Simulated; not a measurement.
# Ta4Se8Pb, a composed functional: a self-consistent calculation at fixed positions

Program: an electronic-structure code (development build), plane waves with its own PAW datasets. The cell is a known structure type with other elements put in, then strained and with its atoms displaced. It was generated, and needn't be a real material.

## Input

Lengths are in Å, energies in eV and positions fractional. Keys for the starting density, mixing and convergence are left out.

```yaml
crystal:
  lattice:
    - [0.014533, 5.17765, 5.169251]
    - [5.153654, 0.027569, 5.156215]
    - [5.166351, 5.177312, 0.014872]
  atoms:
    - { symbol: Ta, position: [0.595109, 0.59631, 0.622094] }
    - { symbol: Ta, position: [0.201722, 0.616855, 0.596174] }
    - { symbol: Ta, position: [0.560268, 0.624971, 0.212318] }
    - { symbol: Ta, position: [0.607909, 0.205249, 0.587957] }
    - { symbol: Se, position: [0.853452, 0.873928, 0.852961] }
    - { symbol: Se, position: [0.434029, 0.824416, 0.884662] }
    - { symbol: Se, position: [0.835869, 0.840543, 0.423511] }
    - { symbol: Se, position: [0.885742, 0.376343, 0.857887] }
    - { symbol: Se, position: [0.397801, 0.344164, 0.326783] }
    - { symbol: Se, position: [0.904483, 0.344961, 0.401198] }
    - { symbol: Se, position: [0.361784, 0.360465, 0.914196] }
    - { symbol: Se, position: [0.385635, 0.900005, 0.355667] }
    - { symbol: Pb, position: [0.986771, 0.990225, 0.022382] }
kpoints:
  mp_grid: { grid: [3, 3, 3], shift: [0.5, 0.0, 0.5] }
magnetization:
  spin_polarized: false
scf:
  occupations: { method: fermi_dirac }
  lower_state_search: "off"
hamiltonian:
  pseudopotentials: { kind: paw }
  xc: { exchange: { rpbe: 0.52, rpw86: 0.48 }, correlation: lda }
basis:
  ecutwfc: 420
```

## Result

- Free energy: -96498.3024 eV per cell, -7422.9463 eV per atom (its zero depends on the PAW datasets)
- Energy extrapolated to zero smearing: -96498.1845 eV per cell
- Valence electrons: 194
- k-points at the start of the run: 14
- Spin: not polarised

Electrons near each atom are the smooth valence density's integral over a sphere (radii in Å: Ta 1.40, Se 1.40, Pb 1.40). The spheres may overlap, only waves up to 11 Å⁻¹ are summed, and the values aren't ionic charges.

| Atom | Electrons |
|---|---|
| Ta 1 | 11.55 |
| Ta 2 | 11.35 |
| Ta 3 | 11.66 |
| Ta 4 | 11.44 |
| Se 5 | 15.31 |
| Se 6 | 15.35 |
| Se 7 | 15.39 |
| Se 8 | 15.37 |
| Se 9 | 15.26 |
| Se 10 | 15.35 |
| Se 11 | 15.37 |
| Se 12 | 15.66 |
| Pb 13 | 12.46 |

Long-wave Fourier components of the smooth valence density, as its integral over the cell times exp(-iG·r), in electrons:

| h k l | d, Å | Re | Im |
|---|---|---|---|
| 1 1 1 | 5.977 | -6.17 | -3.09 |
| 1 0 0 | 5.955 | -18.5 | 13.8 |
| 0 0 1 | 5.954 | -10.9 | 7.58 |
| 0 1 0 | 5.935 | -9.54 | 9.83 |
| 1 0 1 | 5.164 | -0.01 | 1.26 |
| 1 1 0 | 5.155 | 10.6 | -0.05 |
| 0 1 1 | 5.153 | 8.32 | -4.20 |
| 2 1 1 | 3.658 | 14.3 | 8.28 |
| 1 1 2 | 3.657 | 14.6 | -10.2 |
| 1 2 1 | 3.645 | 13.1 | -0.96 |
| 1 0 -1 | 3.644 | 15.1 | -15.3 |
| 0 1 -1 | 3.638 | 12.8 | 3.65 |
| 1 -1 0 | 3.638 | 13.7 | 12.6 |
| 2 1 2 | 3.122 | 15.6 | -12.2 |

This state isn't known to be the ground state.
